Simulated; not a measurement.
# K2Sn4Au8, PBE: a self-consistent calculation at fixed positions

Program: an electronic-structure code (development build), plane waves with its own PAW datasets. The cell is a crystal's, with a point defect. It was generated, and needn't be a real material.

## Input

Lengths are in Å, energies in eV and positions fractional. Keys for the starting density, mixing and convergence are left out.

```yaml
crystal:
  lattice:
    - [-4.468068, 4.582206, 4.203589]
    - [4.504457, -4.557138, 4.215836]
    - [4.531468, 4.620539, -4.176471]
  atoms:
    - { symbol: K, position: [0.511625, 0.005262, 0.494399] }
    - { symbol: K, position: [0.006841, 0.487869, 0.486214] }
    - { symbol: Sn, position: [0.232197, 0.21699, 0.266583] }
    - { symbol: Au, position: [0.76397, 0.080858, 0.001476] }
    - { symbol: Au, position: [0.913892, 0.927463, 0.714749] }
    - { symbol: Au, position: [0.016139, 0.713702, 0.950401] }
    - { symbol: Au, position: [0.734444, 0.465781, 0.010417] }
    - { symbol: Au, position: [0.249553, 0.25604, 0.661052] }
    - { symbol: Au, position: [0.418973, 0.749606, 0.972341] }
    - { symbol: Au, position: [0.619387, 0.627479, 0.341357] }
    - { symbol: Sn, position: [0.554064, 0.568968, 0.671106] }
    - { symbol: Sn, position: [0.437667, 0.127291, 0.014324] }
    - { symbol: Sn, position: [0.908916, 0.922346, 0.304896] }
    - { symbol: Au, position: [0.104475, 0.38766, 0.972205] }
kpoints:
  mp_grid: { grid: [3, 3, 3], shift: [0.5, 0.5, 0.0] }
magnetization:
  spin_polarized: false
scf:
  occupations: { method: fermi_dirac }
  lower_state_search: "off"
hamiltonian:
  pseudopotentials: { kind: paw }
  xc: pbe
basis:
  ecutwfc: 420
```

## Result

- Free energy: -132368.0538 eV per cell, -9454.8610 eV per atom (its zero depends on the PAW datasets)
- Energy extrapolated to zero smearing: -132367.9660 eV per cell
- Valence electrons: 226
- k-points at the start of the run: 14
- Spin: not polarised

Electrons near each atom are the smooth valence density's integral over a sphere (radii in Å: K 1.40, Sn 1.40, Au 1.40). The spheres may overlap, only waves up to 11 Å⁻¹ are summed, and the values aren't ionic charges.

| Atom | Electrons |
|---|---|
| K 1 | 7.83 |
| K 2 | 7.85 |
| Sn 3 | 12.28 |
| Au 4 | 17.84 |
| Au 5 | 17.82 |
| Au 6 | 17.84 |
| Au 7 | 17.88 |
| Au 8 | 17.89 |
| Au 9 | 17.80 |
| Au 10 | 17.89 |
| Sn 11 | 12.29 |
| Sn 12 | 12.24 |
| Sn 13 | 12.29 |
| Au 14 | 17.72 |

Long-wave Fourier components of the smooth valence density, as its integral over the cell times exp(-iG·r), in electrons:

| h k l | d, Å | Re | Im |
|---|---|---|---|
| 0 0 1 | 6.492 | 47.5 | 11.7 |
| 1 -1 0 | 6.403 | 41.2 | 8.01 |
| 1 0 0 | 6.230 | 6.47 | 10.9 |
| 0 1 -1 | 6.194 | -4.17 | 0.36 |
| 0 1 0 | 6.186 | -5.12 | 2.70 |
| 1 0 -1 | 6.133 | -1.99 | -2.52 |
| 1 -1 1 | 4.601 | -47.9 | 1.89 |
| 1 -1 -1 | 4.518 | -38.9 | -1.40 |
| 1 1 -1 | 4.210 | 24.7 | 2.14 |
| 1 0 1 | 3.716 | 16.2 | 13.7 |
| 0 1 -2 | 3.690 | 9.61 | 4.61 |
| 0 1 1 | 3.685 | -4.68 | -0.34 |
| 2 -1 0 | 3.671 | 12.1 | -0.54 |
| 1 -2 1 | 3.668 | -11.7 | 14.5 |

This state isn't known to be the ground state.
